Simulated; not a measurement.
# V3O8Co2, r2SCAN: a self-consistent calculation at fixed positions

Program: an electronic-structure code (development build), plane waves with its own PAW datasets. The cell is a known structure type with other elements put in, at an estimated volume. It was generated, and needn't be a real material.

## Input

Lengths are in Å, energies in eV and positions fractional. Keys for the starting density, mixing and convergence are left out.

```yaml
crystal:
  lattice:
    - [0.0, 5.49549425, 0.0]
    - [5.11228629, -2.74774713, 0.0]
    - [1.55852336, 0.0, -4.39868499]
  atoms:
    - { symbol: V, position: [0.261, 0.0, 0.0] }
    - { symbol: V, position: [0.739, 0.0, 0.0] }
    - { symbol: O, position: [0.082, 0.164, 0.101] }
    - { symbol: O, position: [0.918, 0.836, 0.899] }
    - { symbol: V, position: [0.0, 0.0, 0.5] }
    - { symbol: O, position: [0.324, 0.182, 0.61] }
    - { symbol: O, position: [0.142, 0.818, 0.39] }
    - { symbol: O, position: [0.676, 0.818, 0.39] }
    - { symbol: O, position: [0.858, 0.182, 0.61] }
    - { symbol: Co, position: [0.7202, 0.4404, 0.343] }
    - { symbol: Co, position: [0.2798, 0.5596, 0.657] }
    - { symbol: O, position: [0.601, 0.202, 0.066] }
    - { symbol: O, position: [0.399, 0.798, 0.934] }
kpoints:
  mp_grid: { grid: [4, 4, 4], shift: [0.0, 0.5, 0.5] }
magnetization:
  spin_polarized: false
scf:
  occupations: { method: fermi_dirac }
  lower_state_search: "off"
hamiltonian:
  pseudopotentials: { kind: paw }
  xc: r2scan
basis:
  ecutwfc: 500
```

## Result

- Free energy: -23560.0231 eV per cell, -1812.3095 eV per atom (its zero depends on the PAW datasets)
- Energy extrapolated to zero smearing: -23559.8428 eV per cell
- Valence electrons: 121
- k-points at the start of the run: 20
- Spin: not polarised

Electrons near each atom are the smooth valence density's integral over a sphere (radii in Å: V 1.40, O 0.95, Co 1.39). The spheres may overlap, only waves up to 11 Å⁻¹ are summed, and the values aren't ionic charges.

| Atom | Electrons |
|---|---|
| V 1 | 15.59 |
| V 2 | 15.59 |
| O 3 | 6.03 |
| O 4 | 6.03 |
| V 5 | 15.75 |
| O 6 | 5.92 |
| O 7 | 5.92 |
| O 8 | 5.92 |
| O 9 | 5.92 |
| Co 10 | 16.29 |
| Co 11 | 16.29 |
| O 12 | 5.88 |
| O 13 | 5.88 |

Long-wave Fourier components of the smooth valence density, as its integral over the cell times exp(-iG·r), in electrons:

| h k l | d, Å | Re | Im |
|---|---|---|---|
| 0 1 0 | 4.819 | 21.6 | 0.00 |
| 1 0 0 | 4.774 | 6.07 | 0.00 |
| 1 -1 0 | 4.774 | 6.07 | 0.00 |
| 0 0 1 | 4.399 | -3.94 | 0.00 |
| 0 1 1 | 3.977 | 18.7 | 0.00 |
| 1 0 1 | 3.540 | 13.0 | 0.00 |
| 1 -1 -1 | 3.540 | 13.0 | 0.00 |
| 1 -1 1 | 2.997 | -29.0 | 0.00 |
| 1 0 -1 | 2.997 | -29.0 | 0.00 |
| 0 1 -1 | 2.814 | 25.9 | 0.00 |
| 1 1 0 | 2.773 | 22.3 | 0.00 |
| 1 -2 0 | 2.773 | 22.3 | 0.00 |
| 2 -1 0 | 2.748 | 16.9 | 0.00 |
| 1 1 1 | 2.728 | -30.4 | 0.00 |

This state isn't known to be the ground state.
